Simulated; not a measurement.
# Ge2Ti2Y2, r2SCAN: a self-consistent calculation at fixed positions

Program: an electronic-structure code (development build), plane waves with its own PAW datasets. The cell is a slab in vacuum. It was generated, and needn't be a real material.

## Input

Lengths are in Å, energies in eV and positions fractional. Keys for the starting density, mixing and convergence are left out.

```yaml
crystal:
  lattice:
    - [8.192405, 0.0, 0.0]
    - [1.110486, -3.95878, 0.0]
    - [0.0, 0.0, 15.332979]
  atoms:
    - { symbol: Ge, position: [0.769162, 0.122507, 0.047386] }
    - { symbol: Ge, position: [0.389047, 0.801846, 0.239617] }
    - { symbol: Ti, position: [0.056104, 0.932461, 0.145091], spin: 1.0 }
    - { symbol: Ti, position: [0.990363, 0.51994, 0.014041], spin: 1.0 }
    - { symbol: "Y", position: [0.384025, 0.328458, 0.101869] }
    - { symbol: "Y", position: [0.766995, 0.60641, 0.196891] }
kpoints:
  mp_grid: { grid: [3, 5, 1], shift: [0.0, 0.5, 0.0] }
magnetization:
  spin_polarized: true
scf:
  occupations: { method: gaussian, width: 0.0225 }
hamiltonian:
  pseudopotentials: { kind: paw }
  xc: r2scan
basis:
  ecutwfc: 500
```

## Result

- Free energy: -21330.8819 eV per cell, -3555.1470 eV per atom (its zero depends on the PAW datasets)
- Energy extrapolated to zero smearing: -21330.8819 eV per cell
- Valence electrons: 74
- k-points at the start of the run: 8
- Spin: collinear
- Total spin moment of the cell: about 2.8 μB

Electrons near each atom are the smooth valence density's integral over a sphere (radii in Å: Ge 1.40, Ti 1.40, Y 1.40). The spheres may overlap, only waves up to 11 Å⁻¹ are summed, and the values aren't ionic charges. The spin moments are the program's own, from other spheres that don't overlap.

| Atom | Electrons | Spin moment, μB |
|---|---|---|
| Ge 1 | 12.97 | -0.09 |
| Ge 2 | 12.76 | -0.09 |
| Ti 3 | 10.64 | 1.07 |
| Ti 4 | 10.59 | 1.02 |
| Y 5 | 8.73 | -0.04 |
| Y 6 | 8.78 | 0.17 |

Long-wave Fourier components of the smooth valence density, as the integral over the cell of the density times exp(-iG·r), in electrons:

| h k l | d, Å | Re | Im |
|---|---|---|---|
| 0 0 1 | 15.333 | 44.9 | -44.5 |
| 1 0 0 | 7.888 | 6.51 | 4.52 |
| 0 0 2 | 7.667 | 1.20 | -36.8 |
| 1 0 1 | 7.014 | 9.95 | 12.1 |
| 1 0 -1 | 7.014 | 15.1 | 4.67 |
| 1 0 2 | 5.498 | 18.4 | 6.14 |
| 1 0 -2 | 5.498 | 13.2 | 16.9 |
| 0 0 3 | 5.111 | -4.05 | -7.69 |
| 1 0 3 | 4.289 | 11.4 | -2.96 |
| 1 0 -3 | 4.289 | -1.94 | 17.9 |
| 1 1 0 | 3.997 | 6.64 | -0.39 |
| 0 1 0 | 3.959 | 2.57 | 5.80 |
| 2 0 0 | 3.944 | 0.51 | 16.9 |
| 1 1 1 | 3.868 | -5.64 | 3.30 |

This state isn't known to be the ground state.
